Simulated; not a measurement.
# Ti2C2O6, r2SCAN: a self-consistent calculation at fixed positions

Program: an electronic-structure code (development build), plane waves with its own PAW datasets. The cell is a known structure type with other elements put in, at an estimated volume. It was generated, and needn't be a real material.

## Input

Lengths are in Å, energies in eV and positions fractional. Keys for the starting density, mixing and convergence are left out.

```yaml
crystal:
  lattice:
    - [4.78629126, 0.0, 0.0]
    - [-2.39314563, 4.14505039, 0.0]
    - [-2.39314563, 1.3816801, 5.09761661]
  atoms:
    - { symbol: Ti, position: [0.0, 0.0, 0.0] }
    - { symbol: Ti, position: [0.5, 0.5, 0.5] }
    - { symbol: C, position: [0.25, 0.75, 0.75] }
    - { symbol: C, position: [0.75, 0.25, 0.25] }
    - { symbol: O, position: [0.9701, 0.4701, 0.75] }
    - { symbol: O, position: [0.5299, 0.75, 0.75] }
    - { symbol: O, position: [0.25, 0.0299, 0.75] }
    - { symbol: O, position: [0.0299, 0.5299, 0.25] }
    - { symbol: O, position: [0.4701, 0.25, 0.25] }
    - { symbol: O, position: [0.75, 0.9701, 0.25] }
kpoints:
  mp_grid: { grid: [5, 5, 4], shift: [0.5, 0.5, 0.0] }
magnetization:
  spin_polarized: false
scf:
  occupations: { method: fermi_dirac }
  lower_state_search: "off"
hamiltonian:
  pseudopotentials: { kind: paw }
  xc: r2scan
basis:
  ecutwfc: 500
```

## Result

- Free energy: -8924.9331 eV per cell, -892.4933 eV per atom (its zero depends on the PAW datasets)
- Energy extrapolated to zero smearing: -8924.7400 eV per cell
- Valence electrons: 68
- k-points at the start of the run: 33
- Spin: not polarised

Electrons near each atom are the smooth valence density's integral over a sphere (radii in Å: Ti 1.40, C 1.06, O 0.95). The spheres may overlap, only waves up to 11 Å⁻¹ are summed, and the values aren't ionic charges.

| Atom | Electrons |
|---|---|
| Ti 1 | 10.96 |
| Ti 2 | 10.96 |
| C 3 | 5.40 |
| C 4 | 5.40 |
| O 5 | 5.94 |
| O 6 | 5.94 |
| O 7 | 5.94 |
| O 8 | 5.94 |
| O 9 | 5.94 |
| O 10 | 5.94 |

Long-wave Fourier components of the smooth valence density, as its integral over the cell times exp(-iG·r), in electrons:

| h k l | d, Å | Re | Im |
|---|---|---|---|
| 0 1 1 | 3.644 | 5.51 | 0.00 |
| 1 0 -1 | 3.644 | 5.51 | 0.00 |
| 1 -1 0 | 3.644 | 5.51 | 0.00 |
| 0 1 -1 | 2.810 | 22.8 | 0.00 |
| 1 0 1 | 2.810 | 22.8 | 0.00 |
| 1 -1 -2 | 2.810 | 22.8 | 0.00 |
| 0 0 2 | 2.549 | -14.1 | 0.00 |
| 1 1 0 | 2.393 | 5.15 | 0.00 |
| 1 -2 -1 | 2.393 | 5.15 | 0.00 |
| 2 -1 -1 | 2.393 | 5.15 | 0.00 |
| 1 1 1 | 2.166 | 15.7 | 0.00 |
| 1 1 -1 | 2.166 | -15.7 | 0.00 |
| 1 -2 0 | 2.166 | 15.7 | 0.00 |
| 1 -2 -2 | 2.166 | -15.7 | 0.00 |

This state isn't known to be the ground state.
